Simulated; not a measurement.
# Ba2Pd2Y2H6, PBE: a self-consistent calculation at fixed positions

Program: an electronic-structure code (development build), plane waves with its own PAW datasets. The cell is a slab in vacuum. It was generated, and needn't be a real material.

## Input

Lengths are in Å, energies in eV and positions fractional. Keys for the starting density, mixing and convergence are left out.

```yaml
crystal:
  lattice:
    - [6.296428, 0.0, 0.0]
    - [3.260331, -8.441285, 0.0]
    - [0.0, 0.0, 19.73829057]
  atoms:
    - { symbol: Ba, position: [0.830696, 0.033808, 0.54433932] }
    - { symbol: Ba, position: [0.556416, 0.591956, 0.56936494] }
    - { symbol: Pd, position: [0.422173, 0.882088, 0.46372654] }
    - { symbol: Pd, position: [0.694121, 0.320126, 0.43356269] }
    - { symbol: "Y", position: [0.203336, 0.303414, 0.55387432] }
    - { symbol: "Y", position: [0.073787, 0.611623, 0.45073384] }
    - { symbol: H, position: [0.202914, 0.803555, 0.4328645] }
    - { symbol: H, position: [0.418323, 0.395516, 0.47115819] }
    - { symbol: H, position: [0.331931, 0.034241, 0.5443732] }
    - { symbol: H, position: [0.924414, 0.393547, 0.46465306] }
    - { symbol: H, position: [0.731681, 0.819583, 0.43063506] }
    - { symbol: H, position: [0.063609, 0.582388, 0.56520216] }
kpoints:
  mp_grid: { grid: [3, 2, 1], shift: [0.0, 0.0, 0.0] }
magnetization:
  spin_polarized: true
scf:
  occupations: { method: fermi_dirac }
hamiltonian:
  pseudopotentials: { kind: paw }
  xc: pbe
efield:
  axis: 3
  dipole_correction: true
  amplitude: 0.055
basis:
  ecutwfc: 420
```

## Result

- Free energy: -33636.0583 eV per cell, -2803.0049 eV per atom (its zero depends on the PAW datasets)
- Energy extrapolated to zero smearing: -33635.9241 eV per cell
- Valence electrons: 84
- k-points at the start of the run: 4
- Spin: collinear, with every site's spin moment under 0.01 μB

Electrons near each atom are the smooth valence density's integral over a sphere (radii in Å: Ba 1.40, Pd 1.40, Y 1.40, H 0.66). The spheres may overlap, only waves up to 11 Å⁻¹ are summed, and the values aren't ionic charges.

| Atom | Electrons |
|---|---|
| Ba 1 | 7.31 |
| Ba 2 | 7.32 |
| Pd 3 | 17.11 |
| Pd 4 | 17.14 |
| Y 5 | 8.77 |
| Y 6 | 8.76 |
| H 7 | 0.63 |
| H 8 | 0.64 |
| H 9 | 0.60 |
| H 10 | 0.61 |
| H 11 | 0.60 |
| H 12 | 0.61 |

Long-wave Fourier components of the smooth valence density, as its integral over the cell times exp(-iG·r), in electrons:

| h k l | d, Å | Re | Im |
|---|---|---|---|
| 0 0 1 | 19.738 | -77.7 | -4.87 |
| 0 0 2 | 9.869 | 61.0 | 9.65 |
| 0 1 0 | 8.441 | -4.78 | -3.29 |
| 0 1 1 | 7.761 | 3.92 | 2.76 |
| 0 1 -1 | 7.761 | 3.15 | 2.12 |
| 0 0 3 | 6.579 | -38.5 | -13.7 |
| 0 1 2 | 6.415 | -1.37 | -0.93 |
| 0 1 -2 | 6.415 | 0.74 | 0.49 |
| 1 1 0 | 5.925 | 6.40 | -8.42 |
| 1 0 0 | 5.873 | -12.2 | 2.97 |
| 1 1 1 | 5.675 | -6.17 | 3.57 |
| 1 1 -1 | 5.675 | -4.26 | 12.4 |
| 1 0 1 | 5.630 | 15.0 | 0.29 |
| 1 0 -1 | 5.630 | 7.73 | -4.35 |

A later search on this cell and these settings reached a state 2.9 meV per atom lower, so the state above isn't the ground state.
